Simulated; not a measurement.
# Cs2PdC2, PBE: a self-consistent calculation at fixed positions

Program: an electronic-structure code (development build), plane waves with its own PAW datasets. The cell is strained, with displaced atoms. It was generated, and needn't be a real material.

## Input

Lengths are in Å, energies in eV and positions fractional. Keys for the starting density, mixing and convergence are left out.

```yaml
crystal:
  lattice:
    - [2.779844, 4.897374, 0.124245]
    - [-2.61449, 4.801907, 0.267909]
    - [-0.135336, 0.213285, 5.566054]
  atoms:
    - { symbol: Cs, position: [0.331264, 0.337489, 0.268736] }
    - { symbol: Cs, position: [0.670295, 0.669335, 0.722008] }
    - { symbol: Pd, position: [0.988183, 0.013953, 0.997078] }
    - { symbol: C, position: [0.004789, 0.006912, 0.385046] }
    - { symbol: C, position: [0.993961, 0.00595, 0.619635] }
kpoints:
  mp_grid: { grid: [4, 4, 3], shift: [0.0, 0.5, 0.5] }
magnetization:
  spin_polarized: false
scf:
  occupations: { method: fermi_dirac }
  lower_state_search: "off"
hamiltonian:
  pseudopotentials: { kind: paw }
  xc: pbe
basis:
  ecutwfc: 420
```

## Result

- Free energy: -18815.8141 eV per cell, -3763.1628 eV per atom (its zero depends on the PAW datasets)
- Energy extrapolated to zero smearing: -18815.8141 eV per cell
- Valence electrons: 44
- k-points at the start of the run: 24
- Spin: not polarised

Electrons near each atom are the smooth valence density's integral over a sphere (radii in Å: Cs 1.40, Pd 1.40, C 1.06). The spheres may overlap, only waves up to 11 Å⁻¹ are summed, and the values aren't ionic charges.

| Atom | Electrons |
|---|---|
| Cs 1 | 6.70 |
| Cs 2 | 6.71 |
| Pd 3 | 17.35 |
| C 4 | 4.08 |
| C 5 | 4.11 |

Long-wave Fourier components of the smooth valence density, as its integral over the cell times exp(-iG·r), in electrons:

| h k l | d, Å | Re | Im |
|---|---|---|---|
| 0 0 1 | 5.547 | 8.80 | 0.31 |
| 1 1 0 | 4.836 | 16.1 | -0.30 |
| 1 0 0 | 4.783 | 16.4 | 1.18 |
| 0 1 0 | 4.632 | 16.0 | -1.46 |
| 1 1 1 | 3.799 | 17.4 | 0.32 |
| 0 1 1 | 3.712 | 2.49 | -0.75 |
| 1 0 -1 | 3.636 | 17.1 | 0.41 |
| 1 0 1 | 3.609 | 2.38 | 1.11 |
| 1 1 -1 | 3.509 | 3.00 | 0.01 |
| 0 1 -1 | 3.417 | 15.9 | -1.62 |
| 2 1 0 | 2.813 | 20.4 | 0.37 |
| 0 0 2 | 2.773 | 6.64 | 0.13 |
| 1 2 0 | 2.721 | 19.4 | -1.62 |
| 1 -1 0 | 2.693 | 19.0 | 1.96 |

This state isn't known to be the ground state.
